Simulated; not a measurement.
# OMo, PBE: a self-consistent calculation at fixed positions

Program: an electronic-structure code (development build), plane waves with its own PAW datasets. The system is an isolated atom, molecule or cluster in a periodic box.

## Input

Lengths are in Å, energies in eV and positions fractional. Keys for the starting density, mixing and convergence are left out.

```yaml
crystal:
  lattice:
    - [7.941682, 0.0, 0.0]
    - [0.0, 8.810165, 0.0]
    - [0.0, 0.0, 6.87683]
  atoms:
    - { symbol: O, position: [0.121793, 0.92999, 0.199146] }
    - { symbol: Mo, position: [0.386104, 0.784101, 0.250949] }
kpoints:
  mp_grid: { grid: [1, 1, 1], shift: [0.0, 0.0, 0.0] }
magnetization:
  spin_polarized: false
scf:
  occupations: { method: fermi_dirac }
  lower_state_search: "off"
hamiltonian:
  pseudopotentials: { kind: paw }
  xc: pbe
basis:
  ecutwfc: 420
```

## Result

- Free energy: -5511.6290 eV per cell, -2755.8145 eV per atom (its zero depends on the PAW datasets)
- Energy extrapolated to zero smearing: -5511.3316 eV per cell
- Valence electrons: 20
- k-points at the start of the run: 1
- Spin: not polarised

Electrons near each atom are the smooth valence density's integral over a sphere (radii in Å: O 0.95, Mo 1.40). The spheres may overlap, only waves up to 11 Å⁻¹ are summed, and the values aren't ionic charges.

| Atom | Electrons |
|---|---|
| O 1 | 5.22 |
| Mo 2 | 12.01 |

Long-wave Fourier components of the smooth valence density, as its integral over the cell times exp(-iG·r), in electrons:

| h k l | d, Å | Re | Im |
|---|---|---|---|
| 0 1 0 | 8.810 | 8.27 | 14.8 |
| 1 0 0 | 7.942 | -4.86 | -12.4 |
| 0 0 1 | 6.877 | 1.82 | -17.5 |
| 1 1 0 | 5.899 | 11.0 | -11.8 |
| 1 -1 0 | 5.899 | -7.29 | 1.36 |
| 0 1 1 | 5.421 | 14.7 | -6.55 |
| 0 1 -1 | 5.421 | -11.5 | 7.99 |
| 1 0 1 | 5.199 | -9.68 | 3.17 |
| 1 0 -1 | 5.199 | 12.2 | -5.53 |
| 1 1 1 | 4.477 | -8.98 | -10.3 |
| 1 1 -1 | 4.477 | 12.1 | 9.25 |
| 1 -1 1 | 4.477 | 1.94 | 4.93 |
| 1 -1 -1 | 4.477 | -0.65 | -8.11 |
| 0 2 0 | 4.405 | -5.86 | 8.41 |

This state isn't known to be the ground state.
